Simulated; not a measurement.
# Na4Mg2Si2, r2SCAN: a self-consistent calculation at fixed positions

Program: an electronic-structure code (development build), plane waves with its own PAW datasets. The cell is a known structure type with other elements put in, then strained and with its atoms displaced. It was generated, and needn't be a real material.

## Input

Lengths are in Å, energies in eV and positions fractional. Keys for the starting density, mixing and convergence are left out.

```yaml
crystal:
  lattice:
    - [4.630479, -0.013299, 0.06159]
    - [-2.326756, 4.048081, -0.038926]
    - [0.12259, -0.018686, 9.393145]
  atoms:
    - { symbol: Na, position: [0.33275, 0.674345, 0.578744] }
    - { symbol: Na, position: [0.672965, 0.330837, 0.092089] }
    - { symbol: Na, position: [0.332577, 0.682915, 0.92068] }
    - { symbol: Na, position: [0.656153, 0.335226, 0.421132] }
    - { symbol: Mg, position: [0.001365, 0.996288, 0.251245] }
    - { symbol: Mg, position: [0.992125, 0.979105, 0.751583] }
    - { symbol: Si, position: [0.328421, 0.671892, 0.247491] }
    - { symbol: Si, position: [0.679301, 0.353136, 0.750218] }
kpoints:
  mp_grid: { grid: [5, 5, 2], shift: [0.0, 0.0, 0.5] }
magnetization:
  spin_polarized: false
scf:
  occupations: { method: fermi_dirac }
  lower_state_search: "off"
hamiltonian:
  pseudopotentials: { kind: paw }
  xc: r2scan
basis:
  ecutwfc: 500
```

## Result

- Free energy: -11085.8527 eV per cell, -1385.7316 eV per atom (its zero depends on the PAW datasets)
- Energy extrapolated to zero smearing: -11085.8457 eV per cell
- Valence electrons: 64
- k-points at the start of the run: 25
- Spin: not polarised

Electrons near each atom are the smooth valence density's integral over a sphere (radii in Å: Na 1.40, Mg 1.40, Si 1.40). The spheres may overlap, only waves up to 11 Å⁻¹ are summed, and the values aren't ionic charges.

| Atom | Electrons |
|---|---|
| Na 1 | 8.33 |
| Na 2 | 8.35 |
| Na 3 | 8.33 |
| Na 4 | 8.33 |
| Mg 5 | 8.97 |
| Mg 6 | 8.98 |
| Si 7 | 3.24 |
| Si 8 | 3.22 |

Long-wave Fourier components of the smooth valence density, as its integral over the cell times exp(-iG·r), in electrons:

| h k l | d, Å | Re | Im |
|---|---|---|---|
| 0 0 1 | 9.391 | -0.29 | -0.59 |
| 0 0 2 | 4.695 | -6.34 | -0.36 |
| 0 1 0 | 4.041 | -0.33 | 1.93 |
| 1 -1 0 | 4.027 | -1.96 | -1.70 |
| 1 0 0 | 4.007 | -0.96 | 0.22 |
| 1 -1 1 | 3.735 | -9.21 | 0.39 |
| 0 1 -1 | 3.717 | 10.8 | -0.01 |
| 1 0 1 | 3.714 | 9.19 | 0.47 |
| 0 1 1 | 3.707 | -9.61 | 0.71 |
| 1 -1 -1 | 3.668 | 7.59 | 0.57 |
| 1 0 -1 | 3.658 | -7.79 | -0.35 |
| 0 0 3 | 3.130 | -1.85 | 0.08 |
| 1 -1 2 | 3.095 | -20.3 | 2.29 |
| 1 0 2 | 3.080 | -19.5 | -1.24 |

This state isn't known to be the ground state.
